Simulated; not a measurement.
# K2Tm2S4, PBE +U: a self-consistent calculation at fixed positions

Program: an electronic-structure code (development build), plane waves with its own PAW datasets. The cell is a known structure type with other elements put in, at an estimated volume. It was generated, and needn't be a real material.

## Input

Lengths are in Å, energies in eV and positions fractional. Keys for the starting density, mixing and convergence are left out.

```yaml
crystal:
  lattice:
    - [2.04228955, 3.53735241, 0.0]
    - [6.12686865, -3.53735241, 0.0]
    - [-2.04228955, 1.17911714, 7.16304641]
  atoms:
    - { symbol: K, position: [0.0, 0.0, 0.0] }
    - { symbol: K, position: [0.5, 0.5, 0.0] }
    - { symbol: Tm, position: [0.0, 0.5, 0.5], spin: 2.0 }
    - { symbol: Tm, position: [0.5, 0.0, 0.5], spin: -2.0 }
    - { symbol: S, position: [0.0, 0.23595, 0.70785] }
    - { symbol: S, position: [0.5, 0.73595, 0.70785] }
    - { symbol: S, position: [0.0, 0.76405, 0.29215] }
    - { symbol: S, position: [0.5, 0.26405, 0.29215] }
kpoints:
  mp_grid: { grid: [5, 3, 3], shift: [0.5, 0.5, 0.0] }
magnetization:
  spin_polarized: true
scf:
  occupations: { method: fermi_dirac, width: 0.0795 }
hamiltonian:
  pseudopotentials: { kind: paw }
  xc: pbe
  hubbard:
    projectors: all-electron-ortho-atomic
    sites: [{ species: Tm, l: f, u_eff: 5.93 }]
basis:
  ecutwfc: 420
```

## Result

- Free energy: -32519.3918 eV per cell, -4064.9240 eV per atom (its zero depends on the PAW datasets)
- Energy extrapolated to zero smearing: -32519.3913 eV per cell
- Valence electrons: 88
- k-points at the start of the run: 23 (the crystal's symmetry wasn't imposed)
- Spin: collinear
- Total spin moment of the cell: about 0.0 μB

Electrons near each atom are the smooth valence density's integral over a sphere (radii in Å: K 1.40, Tm 1.40, S 1.32). The spheres may overlap, only waves up to 11 Å⁻¹ are summed, and the values aren't ionic charges. The spin moments are the program's own, from other spheres that don't overlap.

| Atom | Electrons | Spin moment, μB |
|---|---|---|
| K 1 | 7.89 | 0.00 |
| K 2 | 7.89 | 0.00 |
| Tm 3 | 20.59 | 1.95 |
| Tm 4 | 20.59 | -1.95 |
| S 5 | 5.36 | 0.00 |
| S 6 | 5.36 | 0.00 |
| S 7 | 5.36 | 0.00 |
| S 8 | 5.36 | 0.00 |

Long-wave Fourier components of the smooth valence density, as its integral over the cell times exp(-iG·r), in electrons:

| h k l | d, Å | Re | Im |
|---|---|---|---|
| 0 0 1 | 7.163 | -31.8 | 0.00 |
| 0 0 2 | 3.582 | 33.6 | 0.00 |
| 1 -1 0 | 3.490 | -20.9 | 0.00 |
| 1 1 0 | 3.490 | -20.9 | 0.00 |
| 0 2 -1 | 3.490 | -20.9 | 0.00 |
| 1 -1 1 | 3.360 | 31.5 | 0.00 |
| 1 1 -1 | 3.360 | 31.5 | 0.00 |
| 0 2 0 | 3.360 | 31.5 | 0.00 |
| 1 -1 -1 | 2.954 | 50.6 | 0.00 |
| 0 2 -2 | 2.954 | 50.6 | 0.00 |
| 1 1 1 | 2.954 | 50.6 | 0.00 |
| 1 -1 2 | 2.731 | -16.3 | 0.00 |
| 1 1 -2 | 2.731 | -16.3 | 0.00 |
| 0 2 1 | 2.731 | -16.3 | 0.00 |

This state isn't known to be the ground state. An open f shell has many self-consistent states, and a run often ends in a higher one.
